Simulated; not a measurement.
# Sr2FCdO6, a composed functional: a self-consistent calculation at fixed positions

Program: an electronic-structure code (development build), plane waves with its own PAW datasets. The cell is a known structure type with other elements put in, then strained and with its atoms displaced. It was generated, and needn't be a real material.

## Input

Lengths are in Å, energies in eV and positions fractional. Keys for the starting density, mixing and convergence are left out.

```yaml
crystal:
  lattice:
    - [-0.066196, 5.499218, -0.015141]
    - [5.46996, -0.066566, -0.024732]
    - [2.7176, 2.726486, -3.943217]
  atoms:
    - { symbol: Sr, position: [0.241595, 0.746396, 0.505002] }
    - { symbol: Sr, position: [0.756416, 0.255349, 0.488254] }
    - { symbol: F, position: [0.997825, 0.993389, 0.001469] }
    - { symbol: Cd, position: [0.496264, 0.495319, 0.004485] }
    - { symbol: O, position: [0.244178, 0.230499, 0.51815] }
    - { symbol: O, position: [0.748556, 0.760332, 0.490718] }
    - { symbol: O, position: [0.203476, 0.262676, 0.025083] }
    - { symbol: O, position: [0.797021, 0.729412, 0.984384] }
    - { symbol: O, position: [0.271056, 0.784415, 0.994786] }
    - { symbol: O, position: [0.718059, 0.207565, 0.023292] }
kpoints:
  mp_grid: { grid: [4, 4, 5], shift: [0.0, 0.5, 0.5] }
magnetization:
  spin_polarized: false
scf:
  occupations: { method: fermi_dirac }
  lower_state_search: "off"
hamiltonian:
  pseudopotentials: { kind: paw }
  xc: { exchange: r2scan, correlation: pbe }
basis:
  ecutwfc: 500
```

## Result

- Free energy: -19586.7355 eV per cell, -1958.6736 eV per atom (its zero depends on the PAW datasets)
- Energy extrapolated to zero smearing: -19586.6480 eV per cell
- Valence electrons: 83
- k-points at the start of the run: 40
- Spin: not polarised

Electrons near each atom are the smooth valence density's integral over a sphere (radii in Å: Sr 1.40, F 0.96, Cd 1.40, O 0.95). The spheres may overlap, only waves up to 11 Å⁻¹ are summed, and the values aren't ionic charges.

| Atom | Electrons |
|---|---|
| Sr 1 | 8.05 |
| Sr 2 | 8.04 |
| F 3 | 6.47 |
| Cd 4 | 19.69 |
| O 5 | 5.53 |
| O 6 | 5.53 |
| O 7 | 5.56 |
| O 8 | 5.54 |
| O 9 | 5.53 |
| O 10 | 5.53 |

Long-wave Fourier components of the smooth valence density, as its integral over the cell times exp(-iG·r), in electrons:

| h k l | d, Å | Re | Im |
|---|---|---|---|
| 1 0 1 | 4.514 | -8.40 | 0.06 |
| 0 1 1 | 4.505 | -11.5 | 0.12 |
| 1 0 0 | 4.491 | -8.08 | -0.36 |
| 0 1 0 | 4.468 | -8.09 | -0.17 |
| 1 -1 0 | 3.925 | 18.4 | -0.79 |
| 0 0 1 | 3.923 | 19.1 | -1.34 |
| 1 1 1 | 3.831 | 18.6 | 0.70 |
| 1 -1 -1 | 2.778 | 16.3 | -0.60 |
| 1 -1 1 | 2.772 | 17.3 | -0.10 |
| 1 1 2 | 2.755 | 17.1 | 0.39 |
| 2 0 1 | 2.749 | 18.4 | 0.91 |
| 0 2 1 | 2.734 | 18.3 | 0.95 |
| 1 1 0 | 2.728 | 16.6 | 0.76 |
| 0 1 2 | 2.367 | -8.72 | 0.46 |

This state isn't known to be the ground state.
